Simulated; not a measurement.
# Ta2O5, Hartree-Fock: a self-consistent calculation at fixed positions

Program: an electronic-structure code (development build), plane waves with its own PAW datasets. The cell is strained, with displaced atoms. It was generated, and needn't be a real material.

## Input

Lengths are in Å, energies in eV and positions fractional. Keys for the starting density, mixing and convergence are left out.

```yaml
crystal:
  lattice:
    - [2.56009665, 2.29104814, 0.03000038]
    - [2.57183428, -2.30409988, 0.02938569]
    - [1.73238889, -0.00529399, -5.4704326]
  atoms:
    - { symbol: Ta, position: [0.18598953, 0.24825246, 0.72650935] }
    - { symbol: Ta, position: [0.80002538, 0.7965647, 0.25546074] }
    - { symbol: O, position: [0.3708527, 0.01959779, 0.05572776] }
    - { symbol: O, position: [0.96704671, 0.63902228, 0.94038588] }
    - { symbol: O, position: [0.75392096, 0.4000763, 0.66440375] }
    - { symbol: O, position: [0.60515208, 0.21288694, 0.32750877] }
    - { symbol: O, position: [0.20982129, 0.76988759, 0.51161522] }
kpoints:
  mp_grid: { grid: [4, 4, 2], shift: [0, 0, 0] }
magnetization:
  spin_polarized: false
scf:
  occupations: { method: cold, width: 0.037 }
hamiltonian:
  pseudopotentials: { kind: paw }
  xc: hf
basis:
  ecutwfc: 420
```

## Result

The hybrid ran on the mesh above. Its free energy and density were then corrected to a 5×5×4 mesh, by adding the change that a PBE run showed between the two meshes.

- Free energy: -22408.7160 eV per cell, -3201.2451 eV per atom (its zero depends on the PAW datasets)
- Valence electrons: 56
- k-points at the start of the run: 20
- Spin: not polarised

Electrons near each atom are the smooth valence density's integral over a sphere (radii in Å: Ta 1.40, O 0.95). The spheres may overlap, only waves up to 11 Å⁻¹ are summed, and the values aren't ionic charges.

| Atom | Electrons |
|---|---|
| Ta 1 | 12.50 |
| Ta 2 | 12.29 |
| O 3 | 5.98 |
| O 4 | 6.04 |
| O 5 | 6.35 |
| O 6 | 6.29 |
| O 7 | 6.07 |

Long-wave Fourier components of the smooth valence density, as its integral over the cell times exp(-iG·r), in electrons:

| h k l | d, Å | Re | Im |
|---|---|---|---|
| 0 0 1 | 5.490 | -2.24 | 0.31 |
| 0 1 0 | 3.363 | 1.60 | 0.13 |
| 1 0 0 | 3.347 | 3.82 | 0.81 |
| 0 1 1 | 3.163 | 11.6 | -6.35 |
| 1 0 1 | 3.148 | 10.8 | 5.96 |
| 0 0 2 | 2.745 | -4.69 | -1.99 |
| 0 1 -1 | 2.643 | -5.34 | 10.0 |
| 1 0 -1 | 2.635 | -6.50 | -6.99 |
| 1 1 1 | 2.533 | -2.03 | -0.18 |
| 1 1 0 | 2.455 | -6.77 | 1.63 |
| 0 1 2 | 2.371 | -1.30 | 8.41 |
| 1 0 2 | 2.365 | -2.92 | -7.82 |
| 1 -1 0 | 2.298 | -4.20 | -11.4 |
| 1 1 2 | 2.170 | -4.24 | -1.17 |

This state isn't known to be the ground state.
